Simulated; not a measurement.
# NiO2H2, a composed functional: a self-consistent calculation at fixed positions

Program: an electronic-structure code (development build), plane waves with its own PAW datasets. The cell is strained, with displaced atoms. It was generated, and needn't be a real material.

## Input

Lengths are in Å, energies in eV and positions fractional. Keys for the starting density, mixing and convergence are left out.

```yaml
crystal:
  lattice:
    - [3.06655, -0.013777, -0.007729]
    - [-1.545206, 2.748175, -0.014655]
    - [-0.011386, -0.031502, 4.599256]
  atoms:
    - { symbol: Ni, position: [0.030803, 0.00243, 0.003641], spin: 2.0 }
    - { symbol: O, position: [0.362547, 0.664172, 0.204217] }
    - { symbol: O, position: [0.647885, 0.310765, 0.787445] }
    - { symbol: H, position: [0.351295, 0.658456, 0.45759] }
    - { symbol: H, position: [0.673678, 0.338909, 0.557857] }
kpoints:
  mp_grid: { grid: [7, 7, 4], shift: [0, 0, 0] }
magnetization:
  spin_polarized: true
scf:
  occupations: { method: fermi_dirac }
hamiltonian:
  pseudopotentials: { kind: paw }
  xc:
    exchange: pbe
    correlation: pbe
    exx: [{ coeff: 0.311, omega: 0.851 }, { coeff: 0.065 }]
basis:
  ecutwfc: 420
```

## Result

- Free energy: -7003.4326 eV per cell, -1400.6865 eV per atom (its zero depends on the PAW datasets)
- Energy extrapolated to zero smearing: -7003.4326 eV per cell
- Valence electrons: 32
- k-points at the start of the run: 99
- Spin: collinear
- Total spin moment of the cell: about 2.0 μB

Electrons near each atom are the smooth valence density's integral over a sphere (radii in Å: Ni 1.38, O 0.95, H 0.66). The spheres may overlap, only waves up to 11 Å⁻¹ are summed, and the values aren't ionic charges. The spin moments are the program's own, from other spheres that don't overlap.

| Atom | Electrons | Spin moment, μB |
|---|---|---|
| Ni 1 | 17.85 | 1.69 |
| O 2 | 5.77 | 0.08 |
| O 3 | 5.84 | 0.07 |
| H 4 | 0.68 | 0.00 |
| H 5 | 0.85 | 0.00 |

Long-wave Fourier components of the smooth valence density, as its integral over the cell times exp(-iG·r), in electrons:

| h k l | d, Å | Re | Im |
|---|---|---|---|
| 0 0 1 | 4.599 | 17.0 | -0.21 |
| 0 1 0 | 2.741 | 8.68 | -0.51 |
| 1 -1 0 | 2.686 | 8.70 | -1.86 |
| 1 0 0 | 2.666 | 6.87 | -2.22 |
| 0 1 -1 | 2.369 | 4.77 | -0.27 |
| 0 1 1 | 2.341 | 17.8 | 0.10 |
| 1 -1 1 | 2.322 | 17.6 | -2.89 |
| 1 0 -1 | 2.318 | 16.4 | -2.25 |
| 1 -1 -1 | 2.317 | 4.57 | -0.83 |
| 0 0 2 | 2.299 | 5.84 | -0.92 |
| 1 0 1 | 2.296 | 4.97 | -2.50 |
| 0 1 -2 | 1.774 | 9.25 | 0.29 |
| 1 0 -2 | 1.751 | 13.3 | -1.78 |
| 0 1 2 | 1.750 | 12.8 | 0.01 |

This state isn't known to be the ground state.
